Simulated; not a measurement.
# SeCs2Cl6, a composed functional: a self-consistent calculation at fixed positions

Program: an electronic-structure code (development build), plane waves with its own PAW datasets. The cell is strained, with displaced atoms. It was generated, and needn't be a real material.

## Input

Lengths are in Å, energies in eV and positions fractional. Keys for the starting density, mixing and convergence are left out.

```yaml
crystal:
  lattice:
    - [-0.093507, 5.141276, 5.013914]
    - [5.106159, -0.039411, 4.959818]
    - [5.103106, 5.084127, -0.036358]
  atoms:
    - { symbol: Se, position: [0.984332, 0.013055, 0.988911] }
    - { symbol: Cs, position: [0.218512, 0.256019, 0.274152] }
    - { symbol: Cs, position: [0.737288, 0.719233, 0.743259] }
    - { symbol: Cl, position: [0.750878, 0.239034, 0.238602] }
    - { symbol: Cl, position: [0.259092, 0.731254, 0.228007] }
    - { symbol: Cl, position: [0.26764, 0.748421, 0.746289] }
    - { symbol: Cl, position: [0.77485, 0.247477, 0.780949] }
    - { symbol: Cl, position: [0.21859, 0.2195, 0.788137] }
    - { symbol: Cl, position: [0.774785, 0.785504, 0.23518] }
kpoints:
  mp_grid: { grid: [2, 2, 2], shift: [0, 0, 0] }
magnetization:
  spin_polarized: false
scf:
  occupations: { method: methfessel_paxton, width: 0.1418 }
hamiltonian:
  pseudopotentials: { kind: paw }
  xc:
    exchange: pbe
    correlation: pbe
    exx: { coeff: 0.111, omega: 0.153 }
basis:
  ecutwfc: 420
```

## Result

The hybrid ran on the mesh above. Its free energy and density were then corrected to a 3×3×3 mesh, by adding the change that a PBE run showed between the two meshes.

- Free energy: -23303.3567 eV per cell, -2589.2619 eV per atom (its zero depends on the PAW datasets)
- Valence electrons: 76
- k-points at the start of the run: 8
- Spin: not polarised

Electrons near each atom are the smooth valence density's integral over a sphere (radii in Å: Se 1.40, Cs 1.40, Cl 1.28). The spheres may overlap, only waves up to 11 Å⁻¹ are summed, and the values aren't ionic charges.

| Atom | Electrons |
|---|---|
| Se 1 | 15.16 |
| Cs 2 | 6.69 |
| Cs 3 | 6.71 |
| Cl 4 | 6.18 |
| Cl 5 | 6.18 |
| Cl 6 | 6.16 |
| Cl 7 | 6.31 |
| Cl 8 | 6.29 |
| Cl 9 | 6.30 |

Long-wave Fourier components of the smooth valence density, as the integral over the cell of the density times exp(-iG·r), in electrons:

| h k l | d, Å | Re | Im |
|---|---|---|---|
| 1 0 0 | 5.961 | 16.7 | 1.22 |
| 0 1 0 | 5.877 | 14.6 | -1.06 |
| 0 0 1 | 5.875 | 16.8 | 0.72 |
| 1 1 1 | 5.819 | 22.7 | 1.00 |
| 0 1 1 | 5.150 | 12.7 | -1.96 |
| 1 0 1 | 5.132 | 12.9 | 2.03 |
| 1 1 0 | 5.004 | 13.8 | -2.97 |
| 1 -1 0 | 3.670 | 11.0 | 5.41 |
| 1 0 -1 | 3.621 | 11.4 | 1.38 |
| 1 1 2 | 3.602 | 11.5 | 1.54 |
| 2 1 1 | 3.589 | 11.7 | 6.08 |
| 0 1 -1 | 3.577 | 11.5 | -2.04 |
| 1 2 1 | 3.558 | 11.0 | 1.99 |
| 1 -1 -1 | 3.129 | 8.85 | 1.25 |

This state isn't known to be the ground state.
